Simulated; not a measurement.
# In2Ag4Tb2, r2SCAN: a self-consistent calculation at fixed positions

Program: an electronic-structure code (development build), plane waves with its own PAW datasets. The cell is a slab in vacuum. It was generated, and needn't be a real material.

## Input

Lengths are in Å, energies in eV and positions fractional. Keys for the starting density, mixing and convergence are left out.

```yaml
crystal:
  lattice:
    - [5.026804, 0.0, 0.0]
    - [2.531074, -4.353348, 0.0]
    - [0.0, 0.0, 20.354313]
  atoms:
    - { symbol: In, position: [0.042182, 0.046476, 0.028988] }
    - { symbol: In, position: [0.413926, 0.384804, 0.230305] }
    - { symbol: Ag, position: [0.354129, 0.393438, 0.079363] }
    - { symbol: Ag, position: [0.731812, 0.723884, 0.280689] }
    - { symbol: Ag, position: [0.032615, 0.038285, 0.179763] }
    - { symbol: Ag, position: [0.398336, 0.389509, 0.383379] }
    - { symbol: Tb, position: [0.711348, 0.737049, 0.125906], spin: 6.0 }
    - { symbol: Tb, position: [0.093792, 0.040393, 0.327879], spin: 6.0 }
kpoints:
  mp_grid: { grid: [4, 4, 1], shift: [0.5, 0.5, 0.0] }
magnetization:
  spin_polarized: true
scf:
  occupations: { method: cold, width: 0.0224 }
hamiltonian:
  pseudopotentials: { kind: paw }
  xc: r2scan
basis:
  ecutwfc: 500
```

## Result

- Free energy: -61552.5237 eV per cell, -7694.0655 eV per atom (its zero depends on the PAW datasets)
- Energy extrapolated to zero smearing: -61552.5238 eV per cell
- Valence electrons: 140
- k-points at the start of the run: 8
- Spin: collinear
- Total spin moment of the cell: about 12.5 μB

Electrons near each atom are the smooth valence density's integral over a sphere (radii in Å: In 1.40, Ag 1.40, Tb 1.40). The spheres may overlap, only waves up to 11 Å⁻¹ are summed, and the values aren't ionic charges. The spin moments are the program's own, from other spheres that don't overlap.

| Atom | Electrons | Spin moment, μB |
|---|---|---|
| In 1 | 11.32 | 0.04 |
| In 2 | 11.42 | -0.01 |
| Ag 3 | 18.07 | 0.02 |
| Ag 4 | 18.09 | -0.01 |
| Ag 5 | 18.12 | 0.00 |
| Ag 6 | 18.01 | 0.01 |
| Tb 7 | 16.65 | 5.99 |
| Tb 8 | 16.64 | 5.89 |

Long-wave Fourier components of the smooth valence density, as its integral over the cell times exp(-iG·r), in electrons:

| h k l | d, Å | Re | Im |
|---|---|---|---|
| 0 0 1 | 20.354 | 25.5 | -102 |
| 0 0 2 | 10.177 | -27.4 | -14.9 |
| 0 0 3 | 6.785 | 14.4 | -17.7 |
| 0 0 4 | 5.089 | -18.2 | -22.8 |
| 1 1 0 | 4.361 | 9.50 | 8.59 |
| 0 1 0 | 4.353 | 3.07 | -6.42 |
| 1 0 0 | 4.346 | 0.93 | -10.8 |
| 1 1 1 | 4.264 | 3.25 | -5.09 |
| 1 1 -1 | 4.264 | -2.47 | 1.81 |
| 0 1 1 | 4.257 | 6.53 | -0.64 |
| 0 1 -1 | 4.257 | 5.45 | 5.66 |
| 1 0 1 | 4.250 | 5.55 | 1.49 |
| 1 0 -1 | 4.250 | 10.2 | 2.66 |
| 0 0 5 | 4.071 | -6.59 | 4.62 |

This state isn't known to be the ground state. An open f shell has many self-consistent states, and a run often ends in a higher one.
